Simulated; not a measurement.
# O3LaV, r2SCAN +U: a self-consistent calculation at fixed positions

Program: an electronic-structure code (development build), plane waves with its own PAW datasets. The cell is strained, with displaced atoms. It was generated, and needn't be a real material.

## Input

Lengths are in Å, energies in eV and positions fractional. Keys for the starting density, mixing and convergence are left out.

```yaml
crystal:
  lattice:
    - [4.035671, -0.071439, -0.128424]
    - [-0.071439, 4.015515, -0.038081]
    - [-0.128424, -0.038081, 4.054759]
  atoms:
    - { symbol: O, position: [0.487532, 0.504315, 0.987987] }
    - { symbol: O, position: [0.98872, 0.455243, 0.483067] }
    - { symbol: O, position: [0.506788, 0.012582, 0.507419] }
    - { symbol: La, position: [0.025139, 0.989755, 0.031326] }
    - { symbol: V, position: [0.486579, 0.521574, 0.49212] }
kpoints:
  mp_grid: { grid: [5, 5, 5], shift: [0.5, 0.0, 0.5] }
magnetization:
  spin_polarized: true
scf:
  occupations: { method: gaussian, width: 0.0513 }
hamiltonian:
  pseudopotentials: { kind: paw }
  xc: r2scan
  hubbard:
    projectors: all-electron-ortho-atomic
    sites: [{ species: V, l: d, u_eff: 3.07 }, { species: O, l: p, u_eff: 0.0 }]
    v: [{ species: [V, O], l: [d, p], v: 1.42, r_cut: 2.365 }]
basis:
  ecutwfc: 500
```

## Result

- Free energy: -10894.5664 eV per cell, -2178.9133 eV per atom (its zero depends on the PAW datasets)
- Energy extrapolated to zero smearing: -10894.5664 eV per cell
- Valence electrons: 42
- k-points at the start of the run: 63
- Spin: collinear
- Total spin moment of the cell: about 2.0 μB

Electrons near each atom are the smooth valence density's integral over a sphere (radii in Å: O 0.95, La 1.40, V 1.40). The spheres may overlap, only waves up to 11 Å⁻¹ are summed, and the values aren't ionic charges. The spin moments are the program's own, from other spheres that don't overlap.

| Atom | Electrons | Spin moment, μB |
|---|---|---|
| O 1 | 5.72 | 0.02 |
| O 2 | 5.72 | 0.01 |
| O 3 | 5.73 | 0.01 |
| La 4 | 8.00 | 0.02 |
| V 5 | 12.74 | 1.49 |

Long-wave Fourier components of the smooth valence density, as the integral over the cell of the density times exp(-iG·r), in electrons:

| h k l | d, Å | Re | Im |
|---|---|---|---|
| 0 0 1 | 4.048 | -9.20 | -1.58 |
| 1 0 0 | 4.028 | -9.16 | -1.59 |
| 0 1 0 | 4.013 | -8.91 | -0.03 |
| 1 0 -1 | 2.951 | 7.55 | 0.61 |
| 1 -1 0 | 2.896 | 7.14 | 2.21 |
| 0 1 -1 | 2.880 | 6.93 | 0.85 |
| 0 1 1 | 2.821 | 6.76 | 0.84 |
| 1 1 0 | 2.792 | 7.23 | -1.50 |
| 1 0 1 | 2.768 | 6.64 | -1.97 |
| 1 -1 -1 | 2.391 | 6.82 | -2.02 |
| 1 1 -1 | 2.364 | 6.74 | 1.49 |
| 1 -1 1 | 2.321 | 6.59 | -2.49 |
| 1 1 1 | 2.238 | 5.64 | 0.85 |
| 0 0 2 | 2.024 | 16.2 | 0.85 |

This state isn't known to be the ground state.
